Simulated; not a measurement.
# Sc4Ga4S2, r2SCAN: a self-consistent calculation at fixed positions

Program: an electronic-structure code (development build), plane waves with its own PAW datasets. The cell is a known structure type with other elements put in, then strained and with its atoms displaced. It was generated, and needn't be a real material.

## Input

Lengths are in Å, energies in eV and positions fractional. Keys for the starting density, mixing and convergence are left out.

```yaml
crystal:
  lattice:
    - [7.146401, 0.077871, 0.06285]
    - [0.077871, 7.205676, -0.03798]
    - [0.034391, -0.020782, 3.902345]
  atoms:
    - { symbol: Sc, position: [0.17292, 0.709254, 0.565242] }
    - { symbol: Sc, position: [0.319958, 0.187717, 0.494834] }
    - { symbol: Sc, position: [0.833703, 0.348048, 0.519993] }
    - { symbol: Sc, position: [0.722645, 0.822225, 0.580564] }
    - { symbol: Ga, position: [0.383351, 0.877799, 0.966326] }
    - { symbol: Ga, position: [0.115622, 0.330094, 0.011361] }
    - { symbol: Ga, position: [0.616911, 0.131253, 0.962772] }
    - { symbol: Ga, position: [0.865283, 0.629546, 0.061318] }
    - { symbol: S, position: [0.983216, 0.021836, 0.0098] }
    - { symbol: S, position: [0.494588, 0.47594, 0.041367] }
kpoints:
  mp_grid: { grid: [3, 3, 5], shift: [0.5, 0.0, 0.0] }
magnetization:
  spin_polarized: false
scf:
  occupations: { method: fermi_dirac, width: 0.0109 }
  lower_state_search: "off"
hamiltonian:
  pseudopotentials: { kind: paw }
  xc: r2scan
basis:
  ecutwfc: 500
```

## Result

- Free energy: -25539.3011 eV per cell, -2553.9301 eV per atom (its zero depends on the PAW datasets)
- Energy extrapolated to zero smearing: -25539.3000 eV per cell
- Valence electrons: 108
- k-points at the start of the run: 23
- Spin: not polarised

Electrons near each atom are the smooth valence density's integral over a sphere (radii in Å: Sc 1.40, Ga 1.40, S 1.32). The spheres may overlap, only waves up to 11 Å⁻¹ are summed, and the values aren't ionic charges.

| Atom | Electrons |
|---|---|
| Sc 1 | 9.38 |
| Sc 2 | 9.49 |
| Sc 3 | 9.43 |
| Sc 4 | 9.51 |
| Ga 5 | 12.19 |
| Ga 6 | 12.29 |
| Ga 7 | 12.16 |
| Ga 8 | 12.27 |
| S 9 | 5.23 |
| S 10 | 5.14 |

Long-wave Fourier components of the smooth valence density, as its integral over the cell times exp(-iG·r), in electrons:

| h k l | d, Å | Re | Im |
|---|---|---|---|
| 0 1 0 | 7.204 | 2.64 | -2.53 |
| 1 0 0 | 7.144 | 2.66 | 1.98 |
| 1 1 0 | 5.129 | -21.2 | -2.69 |
| 1 -1 0 | 5.018 | -14.4 | -4.41 |
| 0 0 1 | 3.902 | 18.6 | 6.22 |
| 0 2 0 | 3.602 | -18.2 | 2.55 |
| 2 0 0 | 3.572 | -10.4 | 4.50 |
| 1 0 1 | 3.450 | -2.96 | -3.85 |
| 0 1 -1 | 3.447 | 5.94 | -9.41 |
| 0 1 1 | 3.415 | -0.28 | 4.03 |
| 1 0 -1 | 3.399 | -3.51 | 4.69 |
| 1 2 0 | 3.245 | 2.63 | 6.80 |
| 2 1 0 | 3.228 | -12.0 | -7.53 |
| 1 -2 0 | 3.188 | -12.7 | 5.16 |

This state isn't known to be the ground state.
